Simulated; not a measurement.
# Dy4In2Ge4, PBE: a self-consistent calculation at fixed positions

Program: an electronic-structure code (development build), plane waves with its own PAW datasets. The cell is a known structure type with other elements put in, at an estimated volume. It was generated, and needn't be a real material.

## Input

Lengths are in Å, energies in eV and positions fractional. Keys for the starting density, mixing and convergence are left out.

```yaml
crystal:
  lattice:
    - [7.46333056, 0.0, 0.0]
    - [0.0, 7.46333056, 0.0]
    - [0.0, 0.0, 4.46089075]
  atoms:
    - { symbol: Dy, position: [0.17477, 0.67477, 0.5], spin: 5.0 }
    - { symbol: Dy, position: [0.32523, 0.17477, 0.5], spin: 5.0 }
    - { symbol: Dy, position: [0.82523, 0.32523, 0.5], spin: 5.0 }
    - { symbol: Dy, position: [0.67477, 0.82523, 0.5], spin: 5.0 }
    - { symbol: In, position: [0.0, 0.0, 0.0] }
    - { symbol: In, position: [0.5, 0.5, 0.0] }
    - { symbol: Ge, position: [0.377, 0.877, 0.0] }
    - { symbol: Ge, position: [0.123, 0.377, 0.0] }
    - { symbol: Ge, position: [0.623, 0.123, 0.0] }
    - { symbol: Ge, position: [0.877, 0.623, 0.0] }
kpoints:
  mp_grid: { grid: [3, 3, 4], shift: [0.0, 0.0, 0.5] }
magnetization:
  spin_polarized: true
scf:
  occupations: { method: fermi_dirac, width: 0.0138 }
hamiltonian:
  pseudopotentials: { kind: paw }
  xc: pbe
basis:
  ecutwfc: 420
```

## Result

- Free energy: -70803.8013 eV per cell, -7080.3801 eV per atom (its zero depends on the PAW datasets)
- Energy extrapolated to zero smearing: -70803.7894 eV per cell
- Valence electrons: 162
- k-points at the start of the run: 18 (the crystal's symmetry wasn't imposed)
- Spin: collinear
- Total spin moment of the cell: about 18.2 μB

Electrons near each atom are the smooth valence density's integral over a sphere (radii in Å: Dy 1.40, In 1.40, Ge 1.40). The spheres may overlap, only waves up to 11 Å⁻¹ are summed, and the values aren't ionic charges. The spin moments are the program's own, from other spheres that don't overlap.

| Atom | Electrons | Spin moment, μB |
|---|---|---|
| Dy 1 | 17.80 | 4.57 |
| Dy 2 | 17.80 | 4.57 |
| Dy 3 | 17.80 | 4.57 |
| Dy 4 | 17.80 | 4.57 |
| In 5 | 11.44 | -0.01 |
| In 6 | 11.44 | -0.01 |
| Ge 7 | 12.96 | -0.01 |
| Ge 8 | 12.96 | -0.01 |
| Ge 9 | 12.96 | -0.02 |
| Ge 10 | 12.96 | -0.01 |

Long-wave Fourier components of the smooth valence density, as its integral over the cell times exp(-iG·r), in electrons:

| h k l | d, Å | Re | Im |
|---|---|---|---|
| 1 1 0 | 5.277 | -17.6 | 0.01 |
| 1 -1 0 | 5.277 | -17.6 | 0.00 |
| 0 0 1 | 4.461 | 3.35 | 0.00 |
| 0 2 0 | 3.732 | -14.7 | 0.00 |
| 2 0 0 | 3.732 | -14.7 | 0.00 |
| 1 1 1 | 3.407 | 6.82 | -0.01 |
| 1 1 -1 | 3.407 | 6.82 | 0.00 |
| 1 -1 1 | 3.407 | 6.81 | 0.00 |
| 1 -1 -1 | 3.407 | 6.82 | 0.00 |
| 1 2 0 | 3.338 | -10.2 | 0.00 |
| 1 -2 0 | 3.338 | 10.2 | 0.00 |
| 2 1 0 | 3.338 | 10.2 | 0.00 |
| 2 -1 0 | 3.338 | -10.2 | 0.00 |
| 0 2 1 | 2.862 | 43.8 | 0.00 |

This state isn't known to be the ground state. An open f shell has many self-consistent states, and a run often ends in a higher one.
